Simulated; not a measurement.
# LiBiBr6, LDA: a self-consistent calculation at fixed positions

Program: an electronic-structure code (development build), plane waves with its own PAW datasets. The cell is a known structure type with other elements put in, at an estimated volume. It was generated, and needn't be a real material.

## Input

Lengths are in Å, energies in eV and positions fractional. Keys for the starting density, mixing and convergence are left out.

```yaml
crystal:
  lattice:
    - [6.669418, 0.0, 0.0]
    - [-3.334709, 5.775889, 0.0]
    - [0.0, -3.850588, 6.00303]
  atoms:
    - { symbol: Li, position: [0.5, 0.0, 0.5] }
    - { symbol: Bi, position: [0.0, 0.0, 0.0] }
    - { symbol: Br, position: [0.399, 0.214, 0.24] }
    - { symbol: Br, position: [0.026, 0.425, 0.24] }
    - { symbol: Br, position: [0.815, 0.841, 0.24] }
    - { symbol: Br, position: [0.601, 0.786, 0.76] }
    - { symbol: Br, position: [0.974, 0.575, 0.76] }
    - { symbol: Br, position: [0.185, 0.159, 0.76] }
kpoints:
  mp_grid: { grid: [4, 4, 3], shift: [0.0, 0.5, 0.5] }
magnetization:
  spin_polarized: false
scf:
  occupations: { method: fermi_dirac }
  lower_state_search: "off"
hamiltonian:
  pseudopotentials: { kind: paw }
  xc: lda
basis:
  ecutwfc: 420
```

## Result

- Free energy: -28452.5475 eV per cell, -3556.5684 eV per atom (its zero depends on the PAW datasets)
- Energy extrapolated to zero smearing: -28452.5461 eV per cell
- Valence electrons: 60
- k-points at the start of the run: 24
- Spin: not polarised

Electrons near each atom are the smooth valence density's integral over a sphere (radii in Å: Li 1.40, Bi 1.40, Br 1.40). The spheres may overlap, only waves up to 11 Å⁻¹ are summed, and the values aren't ionic charges.

| Atom | Electrons |
|---|---|
| Li 1 | 2.22 |
| Bi 2 | 13.31 |
| Br 3 | 6.15 |
| Br 4 | 6.15 |
| Br 5 | 6.15 |
| Br 6 | 6.15 |
| Br 7 | 6.15 |
| Br 8 | 6.15 |

Long-wave Fourier components of the smooth valence density, as its integral over the cell times exp(-iG·r), in electrons:

| h k l | d, Å | Re | Im |
|---|---|---|---|
| 0 0 1 | 6.003 | 12.1 | 0.00 |
| 0 1 -1 | 5.500 | 15.8 | 0.00 |
| 1 0 0 | 5.500 | 15.8 | 0.00 |
| 1 -1 0 | 5.500 | 15.8 | 0.00 |
| 0 1 0 | 4.862 | 12.0 | 0.00 |
| 1 0 -1 | 4.862 | 12.0 | 0.00 |
| 1 -1 1 | 4.862 | 12.0 | 0.00 |
| 0 1 -2 | 3.551 | 12.2 | 0.00 |
| 1 0 1 | 3.551 | 12.2 | 0.00 |
| 1 -1 -1 | 3.551 | 12.2 | 0.00 |
| 2 -1 0 | 3.335 | 1.48 | 0.00 |
| 1 1 -1 | 3.335 | 1.48 | 0.00 |
| 1 -2 1 | 3.335 | 1.48 | 0.00 |
| 0 1 1 | 3.056 | 2.47 | 0.00 |

This state isn't known to be the ground state.
